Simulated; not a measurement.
# CoO2H2, PBE: a self-consistent calculation at fixed positions

Program: an electronic-structure code (development build), plane waves with its own PAW datasets. The cell matches entry 1548810 of the Crystallography Open Database, at 1.024 times its volume per atom.

## Input

Lengths are in Å, energies in eV and positions fractional. Keys for the starting density, mixing and convergence are left out.

```yaml
crystal:
  lattice:
    - [3.211757, 0.0, 0.0]
    - [-1.605879, 2.781466, 0.0]
    - [0.0, 0.0, 4.690617]
  atoms:
    - { symbol: Co, position: [0.0, 0.0, 0.0] }
    - { symbol: O, position: [0.3333, 0.6667, 0.2246] }
    - { symbol: O, position: [0.6667, 0.3333, 0.7754] }
    - { symbol: H, position: [0.3333, 0.6667, 0.429] }
    - { symbol: H, position: [0.6667, 0.3333, 0.571] }
kpoints:
  mp_grid: { grid: [6, 6, 4], shift: [0.0, 0.0, 0.0] }
magnetization:
  spin_polarized: false
scf:
  occupations: { method: fermi_dirac }
  lower_state_search: "off"
hamiltonian:
  pseudopotentials: { kind: paw }
  xc: pbe
basis:
  ecutwfc: 420
```

## Result

- Free energy: -6291.0170 eV per cell, -1258.2034 eV per atom (its zero depends on the PAW datasets)
- Energy extrapolated to zero smearing: -6290.9411 eV per cell
- Valence electrons: 31
- k-points at the start of the run: 47
- Spin: not polarised

Electrons near each atom are the smooth valence density's integral over a sphere (radii in Å: Co 1.39, O 0.95, H 0.66). The spheres may overlap, only waves up to 11 Å⁻¹ are summed, and the values aren't ionic charges.

| Atom | Electrons |
|---|---|
| Co 1 | 16.44 |
| O 2 | 5.81 |
| O 3 | 5.81 |
| H 4 | 1.07 |
| H 5 | 1.07 |

Long-wave Fourier components of the smooth valence density, as its integral over the cell times exp(-iG·r), in electrons:

| h k l | d, Å | Re | Im |
|---|---|---|---|
| 0 0 1 | 4.691 | 15.2 | 0.00 |
| 0 1 0 | 2.781 | 7.37 | 0.00 |
| 1 0 0 | 2.781 | 7.37 | 0.00 |
| 1 -1 0 | 2.781 | 7.36 | 0.00 |
| 0 1 1 | 2.393 | 17.5 | 0.00 |
| 0 1 -1 | 2.393 | 4.11 | 0.00 |
| 1 0 1 | 2.393 | 4.11 | 0.00 |
| 1 0 -1 | 2.393 | 17.5 | 0.00 |
| 1 -1 1 | 2.393 | 17.5 | 0.00 |
| 1 -1 -1 | 2.393 | 4.11 | 0.00 |
| 0 0 2 | 2.345 | 4.26 | 0.00 |
| 0 1 2 | 1.793 | 11.9 | 0.00 |
| 0 1 -2 | 1.793 | 10.1 | 0.00 |
| 1 0 2 | 1.793 | 10.1 | 0.00 |

This state isn't known to be the ground state.
